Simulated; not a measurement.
# Zr2Pd, a composed functional: a self-consistent calculation at fixed positions

Program: an electronic-structure code (development build), plane waves with its own PAW datasets. The cell is strained, with displaced atoms. It was generated, and needn't be a real material.

## Input

Lengths are in Å, energies in eV and positions fractional. Keys for the starting density, mixing and convergence are left out.

```yaml
crystal:
  lattice:
    - [0.094091, 3.208467, 0.143341]
    - [3.256424, 0.094091, -0.050764]
    - [1.758815, 1.415343, -5.338886]
  atoms:
    - { symbol: Zr, position: [0.394955, 0.372164, 0.276824] }
    - { symbol: Zr, position: [0.614146, 0.586435, 0.685404] }
    - { symbol: Pd, position: [0.981719, 0.974765, 0.989692] }
kpoints:
  mp_grid: { grid: [6, 6, 4], shift: [0.0, 0.0, 0.0] }
magnetization:
  spin_polarized: false
scf:
  occupations: { method: fermi_dirac }
  lower_state_search: "off"
hamiltonian:
  pseudopotentials: { kind: paw }
  xc: { exchange: r2scan, correlation: pbe }
basis:
  ecutwfc: 500
```

## Result

- Free energy: -15374.9190 eV per cell, -5124.9730 eV per atom (its zero depends on the PAW datasets)
- Energy extrapolated to zero smearing: -15374.8821 eV per cell
- Valence electrons: 42
- k-points at the start of the run: 76
- Spin: not polarised

Electrons near each atom are the smooth valence density's integral over a sphere (radii in Å: Zr 1.40, Pd 1.40). The spheres may overlap, only waves up to 11 Å⁻¹ are summed, and the values aren't ionic charges.

| Atom | Electrons |
|---|---|
| Zr 1 | 10.18 |
| Zr 2 | 10.14 |
| Pd 3 | 17.65 |

Long-wave Fourier components of the smooth valence density, as the integral over the cell of the density times exp(-iG·r), in electrons:

| h k l | d, Å | Re | Im |
|---|---|---|---|
| 0 0 1 | 5.367 | 10.2 | 0.37 |
| 0 1 1 | 3.142 | 7.29 | 1.54 |
| 1 0 0 | 3.140 | 2.43 | 1.67 |
| 0 1 0 | 3.082 | 2.37 | 0.65 |
| 1 0 1 | 2.990 | 6.89 | 1.68 |
| 0 0 2 | 2.683 | 2.23 | -0.64 |
| 1 0 -1 | 2.497 | 17.3 | -0.62 |
| 0 1 2 | 2.449 | 17.5 | 5.91 |
| 0 1 -1 | 2.365 | 16.1 | 0.95 |
| 1 1 1 | 2.351 | 15.8 | 4.65 |
| 1 0 2 | 2.283 | 16.3 | 3.79 |
| 1 -1 0 | 2.213 | 16.0 | -1.57 |
| 1 1 0 | 2.186 | 9.64 | 2.43 |
| 1 1 2 | 2.122 | 2.78 | 1.54 |

This state isn't known to be the ground state.
